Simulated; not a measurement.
# In8CoCe2, PBE: a self-consistent calculation at fixed positions

Program: an electronic-structure code (development build), plane waves with its own PAW datasets. The cell is strained, with displaced atoms. It was generated, and needn't be a real material.

## Input

Lengths are in Å, energies in eV and positions fractional. Keys for the starting density, mixing and convergence are left out.

```yaml
crystal:
  lattice:
    - [4.628508, 0.000526, -0.004589]
    - [0.000526, 4.627264, -0.004264]
    - [-0.012117, -0.011258, 12.244556]
  atoms:
    - { symbol: In, position: [0.003616, 0.498056, 0.501004] }
    - { symbol: In, position: [0.495745, 0.006598, 0.499199] }
    - { symbol: In, position: [0.507061, 0.506952, 0.295852] }
    - { symbol: In, position: [0.493978, 0.506389, 0.707227] }
    - { symbol: Co, position: [0.999927, 0.002459, 0.003664] }
    - { symbol: Ce, position: [0.997071, 0.99385, 0.316663] }
    - { symbol: Ce, position: [0.00598, 0.99435, 0.691854] }
    - { symbol: In, position: [0.002944, 0.501213, 0.116169] }
    - { symbol: In, position: [0.498991, 0.995714, 0.122294] }
    - { symbol: In, position: [0.008102, 0.498946, 0.880638] }
    - { symbol: In, position: [0.503846, 0.00828, 0.877631] }
kpoints:
  mp_grid: { grid: [4, 4, 2], shift: [0.5, 0.5, 0.0] }
magnetization:
  spin_polarized: false
scf:
  occupations: { method: fermi_dirac }
  lower_state_search: "off"
hamiltonian:
  pseudopotentials: { kind: paw }
  xc: pbe
basis:
  ecutwfc: 420
```

## Result

- Free energy: -63063.5191 eV per cell, -5733.0472 eV per atom (its zero depends on the PAW datasets)
- Energy extrapolated to zero smearing: -63063.2668 eV per cell
- Valence electrons: 145
- k-points at the start of the run: 16
- Spin: not polarised

Electrons near each atom are the smooth valence density's integral over a sphere (radii in Å: In 1.40, Co 1.39, Ce 1.40). The spheres may overlap, only waves up to 11 Å⁻¹ are summed, and the values aren't ionic charges.

| Atom | Electrons |
|---|---|
| In 1 | 11.48 |
| In 2 | 11.48 |
| In 3 | 11.52 |
| In 4 | 11.53 |
| Co 5 | 16.56 |
| Ce 6 | 9.40 |
| Ce 7 | 9.40 |
| In 8 | 11.53 |
| In 9 | 11.51 |
| In 10 | 11.53 |
| In 11 | 11.51 |

Long-wave Fourier components of the smooth valence density, as its integral over the cell times exp(-iG·r), in electrons:

| h k l | d, Å | Re | Im |
|---|---|---|---|
| 0 0 1 | 12.245 | 12.6 | 0.12 |
| 0 0 2 | 6.122 | 8.73 | 0.36 |
| 1 0 0 | 4.628 | 10.4 | -1.09 |
| 0 1 0 | 4.627 | 10.3 | 0.42 |
| 1 0 -1 | 4.332 | 13.6 | 0.14 |
| 0 1 -1 | 4.331 | 13.4 | 0.18 |
| 1 0 1 | 4.327 | 16.0 | 0.14 |
| 0 1 1 | 4.326 | 14.7 | -0.81 |
| 0 0 3 | 4.082 | -1.79 | -2.76 |
| 1 0 -2 | 3.696 | 21.9 | 0.21 |
| 0 1 -2 | 3.695 | 18.5 | -1.36 |
| 1 0 2 | 3.689 | 20.7 | -1.05 |
| 0 1 2 | 3.688 | 20.0 | -1.96 |
| 1 1 0 | 3.273 | -9.03 | 0.48 |

This state isn't known to be the ground state.
